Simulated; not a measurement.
# Mn2Ti2O6, a composed functional +U: a self-consistent calculation at fixed positions

Program: an electronic-structure code (development build), plane waves with its own PAW datasets. The cell is a known structure type with other elements put in, at an estimated volume. It was generated, and needn't be a real material.

## Input

Lengths are in Å, energies in eV and positions fractional. Keys for the starting density, mixing and convergence are left out.

```yaml
crystal:
  lattice:
    - [2.56029135, 4.4345526, 0.0]
    - [-2.56029135, 4.4345526, 0.0]
    - [0.0, -2.95636906, 4.58426178]
  atoms:
    - { symbol: Mn, position: [0.2871, 0.2871, 0.8613] }
    - { symbol: Mn, position: [0.7871, 0.7871, 0.3613] }
    - { symbol: Ti, position: [0.0, 0.0, 0.0] }
    - { symbol: Ti, position: [0.5, 0.5, 0.5] }
    - { symbol: O, position: [0.109, 0.3638, 0.1923] }
    - { symbol: O, position: [0.7195, 0.109, 0.1923] }
    - { symbol: O, position: [0.3638, 0.7195, 0.1923] }
    - { symbol: O, position: [0.2195, 0.8638, 0.6923] }
    - { symbol: O, position: [0.8638, 0.609, 0.6923] }
    - { symbol: O, position: [0.609, 0.2195, 0.6923] }
kpoints:
  mp_grid: { grid: [4, 4, 4], shift: [0.0, 0.0, 0.0] }
magnetization:
  spin_polarized: false
scf:
  occupations: { method: fermi_dirac, width: 0.0439 }
  lower_state_search: "off"
hamiltonian:
  pseudopotentials: { kind: paw }
  xc: { exchange: r2scan, correlation: pbe }
  hubbard:
    projectors: all-electron-ortho-atomic
    sites:
      - { species: Mn, l: d, u_eff: 3.58 }
      - { species: Ti, l: d, u_eff: 4.44 }
basis:
  ecutwfc: 500
```

## Result

- Free energy: -16222.8244 eV per cell, -1622.2824 eV per atom (its zero depends on the PAW datasets)
- Energy extrapolated to zero smearing: -16222.7792 eV per cell
- Valence electrons: 90
- k-points at the start of the run: 13
- Spin: not polarised

Electrons near each atom are the smooth valence density's integral over a sphere (radii in Å: Mn 1.40, Ti 1.40, O 0.95). The spheres may overlap, only waves up to 11 Å⁻¹ are summed, and the values aren't ionic charges.

| Atom | Electrons |
|---|---|
| Mn 1 | 14.54 |
| Mn 2 | 14.54 |
| Ti 3 | 11.74 |
| Ti 4 | 11.74 |
| O 5 | 5.82 |
| O 6 | 5.82 |
| O 7 | 5.82 |
| O 8 | 5.82 |
| O 9 | 5.82 |
| O 10 | 5.82 |

Eigenvalues of the Hubbard occupation matrices (for one spin):

- Mn 1 3d: 0.13 0.13 0.50 0.98 0.98
- Mn 2 3d: 0.13 0.13 0.50 0.98 0.98
- Ti 3 3d: 0.14 0.14 0.15 0.28 0.28
- Ti 4 3d: 0.14 0.14 0.15 0.28 0.28

Long-wave Fourier components of the smooth valence density, as its integral over the cell times exp(-iG·r), in electrons:

| h k l | d, Å | Re | Im |
|---|---|---|---|
| 0 1 -1 | 3.727 | -0.72 | -12.5 |
| 1 0 -1 | 3.727 | -0.72 | -12.5 |
| 1 1 0 | 3.727 | -0.72 | 12.5 |
| 0 1 1 | 2.717 | 21.1 | -16.3 |
| 1 0 1 | 2.717 | 21.1 | -16.3 |
| 1 1 -2 | 2.717 | 21.1 | 16.3 |
| 1 2 -1 | 2.560 | 19.6 | 0.00 |
| 2 1 -1 | 2.560 | 19.6 | 0.00 |
| 1 -1 0 | 2.560 | 19.6 | 0.00 |
| 0 0 2 | 2.292 | -8.14 | 2.52 |
| 1 2 0 | 2.235 | 15.9 | 6.05 |
| 1 -1 1 | 2.235 | 15.9 | 6.05 |
| 1 -1 -1 | 2.235 | -15.9 | 6.05 |
| 2 1 0 | 2.235 | -15.9 | -6.05 |

This state isn't known to be the ground state.
